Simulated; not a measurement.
# Ge4Cu2Pr2, PBE +U: a self-consistent calculation at fixed positions

Program: an electronic-structure code (development build), plane waves with its own PAW datasets. The cell is a known structure type with other elements put in, at an estimated volume. It was generated, and needn't be a real material.

## Input

Lengths are in Å, energies in eV and positions fractional. Keys for the starting density, mixing and convergence are left out.

```yaml
crystal:
  lattice:
    - [3.935011, 0.0, 0.0]
    - [0.0, 3.935011, 0.0]
    - [0.0, 0.0, 9.289169]
  atoms:
    - { symbol: Ge, position: [0.25, 0.25, 0.6565] }
    - { symbol: Ge, position: [0.75, 0.75, 0.3435] }
    - { symbol: Cu, position: [0.75, 0.25, 0.0] }
    - { symbol: Cu, position: [0.25, 0.75, 0.0] }
    - { symbol: Pr, position: [0.25, 0.25, 0.2503] }
    - { symbol: Pr, position: [0.75, 0.75, 0.7497] }
    - { symbol: Ge, position: [0.75, 0.25, 0.5] }
    - { symbol: Ge, position: [0.25, 0.75, 0.5] }
kpoints:
  mp_grid: { grid: [5, 5, 2], shift: [0.5, 0.5, 0.5] }
magnetization:
  spin_polarized: false
scf:
  occupations: { method: fermi_dirac, width: 0.0196 }
hamiltonian:
  pseudopotentials: { kind: paw }
  xc: pbe
  hubbard:
    projectors: all-electron-ortho-atomic
    sites: [{ species: Cu, l: d, u_eff: 2.14 }]
basis:
  ecutwfc: 420
```

## Result

- Free energy: -44295.6596 eV per cell, -5536.9574 eV per atom (its zero depends on the PAW datasets)
- Energy extrapolated to zero smearing: -44295.6436 eV per cell
- Valence electrons: 120
- k-points at the start of the run: 6
- Spin: not polarised

Electrons near each atom are the smooth valence density's integral over a sphere (radii in Å: Ge 1.40, Cu 1.40, Pr 1.40). The spheres may overlap, only waves up to 11 Å⁻¹ are summed, and the values aren't ionic charges.

| Atom | Electrons |
|---|---|
| Ge 1 | 13.43 |
| Ge 2 | 13.43 |
| Cu 3 | 18.36 |
| Cu 4 | 18.36 |
| Pr 5 | 10.60 |
| Pr 6 | 10.60 |
| Ge 7 | 13.50 |
| Ge 8 | 13.50 |

Eigenvalues of the Hubbard occupation matrices (for one spin):

- Cu 3 3d: 0.97 0.97 0.98 0.98 0.99
- Cu 4 3d: 0.97 0.97 0.98 0.98 0.99

Long-wave Fourier components of the smooth valence density, as its integral over the cell times exp(-iG·r), in electrons:

| h k l | d, Å | Re | Im |
|---|---|---|---|
| 0 0 1 | 9.289 | -4.66 | 0.00 |
| 0 0 2 | 4.645 | 30.4 | 0.00 |
| 0 1 1 | 3.623 | 3.63 | 0.00 |
| 0 1 -1 | 3.623 | -3.63 | 0.00 |
| 1 0 1 | 3.623 | 3.63 | 0.00 |
| 1 0 -1 | 3.623 | -3.63 | 0.00 |
| 0 0 3 | 3.096 | 29.7 | 0.00 |
| 0 1 2 | 3.002 | -17.6 | 0.00 |
| 0 1 -2 | 3.002 | 17.6 | 0.00 |
| 1 0 2 | 3.002 | -17.6 | 0.00 |
| 1 0 -2 | 3.002 | 17.6 | 0.00 |
| 1 1 0 | 2.783 | 18.1 | 0.00 |
| 1 -1 0 | 2.783 | -18.1 | 0.00 |
| 1 1 1 | 2.666 | 19.4 | 0.00 |

This state isn't known to be the ground state.
